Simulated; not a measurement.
# F10As2, PBE: a self-consistent calculation at fixed positions

Program: an electronic-structure code (development build), plane waves with its own PAW datasets. The cell is strained, with displaced atoms. It was generated, and needn't be a real material.

## Input

Lengths are in Å, energies in eV and positions fractional. Keys for the starting density, mixing and convergence are left out.

```yaml
crystal:
  lattice:
    - [2.881077, 4.88996, -0.022911]
    - [-2.916184, 4.910229, 0.010187]
    - [-0.036786, -0.008165, 6.153113]
  atoms:
    - { symbol: F, position: [0.323778, 0.305745, 0.006384] }
    - { symbol: F, position: [0.699258, 0.657074, 0.477921] }
    - { symbol: F, position: [0.362127, 0.333262, 0.506602] }
    - { symbol: F, position: [0.665617, 0.658582, 0.005689] }
    - { symbol: F, position: [0.190592, 0.102953, 0.258598] }
    - { symbol: F, position: [0.883844, 0.280869, 0.747999] }
    - { symbol: F, position: [0.652589, 0.161147, 0.262976] }
    - { symbol: F, position: [0.823786, 0.809484, 0.770194] }
    - { symbol: F, position: [0.179572, 0.673038, 0.244966] }
    - { symbol: F, position: [0.348061, 0.80541, 0.711181] }
    - { symbol: As, position: [0.286964, 0.351249, 0.28497] }
    - { symbol: As, position: [0.690835, 0.659828, 0.764014] }
kpoints:
  mp_grid: { grid: [4, 4, 3], shift: [0.0, 0.5, 0.5] }
magnetization:
  spin_polarized: false
scf:
  occupations: { method: fermi_dirac }
  lower_state_search: "off"
hamiltonian:
  pseudopotentials: { kind: paw }
  xc: pbe
basis:
  ecutwfc: 420
```

## Result

- Free energy: -17784.2091 eV per cell, -1482.0174 eV per atom (its zero depends on the PAW datasets)
- Energy extrapolated to zero smearing: -17784.2091 eV per cell
- Valence electrons: 100
- k-points at the start of the run: 24
- Spin: not polarised

Electrons near each atom are the smooth valence density's integral over a sphere (radii in Å: F 0.96, As 1.40). The spheres may overlap, only waves up to 11 Å⁻¹ are summed, and the values aren't ionic charges.

| Atom | Electrons |
|---|---|
| F 1 | 6.76 |
| F 2 | 6.75 |
| F 3 | 7.21 |
| F 4 | 7.03 |
| F 5 | 6.69 |
| F 6 | 6.63 |
| F 7 | 6.73 |
| F 8 | 7.30 |
| F 9 | 6.78 |
| F 10 | 6.73 |
| As 11 | 18.65 |
| As 12 | 19.68 |

Long-wave Fourier components of the smooth valence density, as the integral over the cell of the density times exp(-iG·r), in electrons:

| h k l | d, Å | Re | Im |
|---|---|---|---|
| 0 0 1 | 6.153 | -3.11 | -1.20 |
| 0 1 0 | 5.005 | -17.2 | 1.52 |
| 1 0 0 | 4.974 | -14.2 | -1.12 |
| 1 1 0 | 4.900 | -20.9 | -1.83 |
| 0 1 1 | 3.899 | -24.8 | 1.18 |
| 1 0 -1 | 3.890 | 32.1 | 1.99 |
| 0 1 -1 | 3.866 | 26.7 | 3.70 |
| 1 0 1 | 3.847 | -28.7 | 4.74 |
| 1 1 -1 | 3.838 | -28.0 | -1.88 |
| 1 1 1 | 3.828 | 24.9 | -3.38 |
| 0 0 2 | 3.076 | -28.7 | 5.98 |
| 1 -1 0 | 2.898 | 28.9 | 0.06 |
| 1 2 0 | 2.855 | 30.3 | -2.58 |
| 2 1 0 | 2.837 | 27.1 | -5.57 |

This state isn't known to be the ground state.
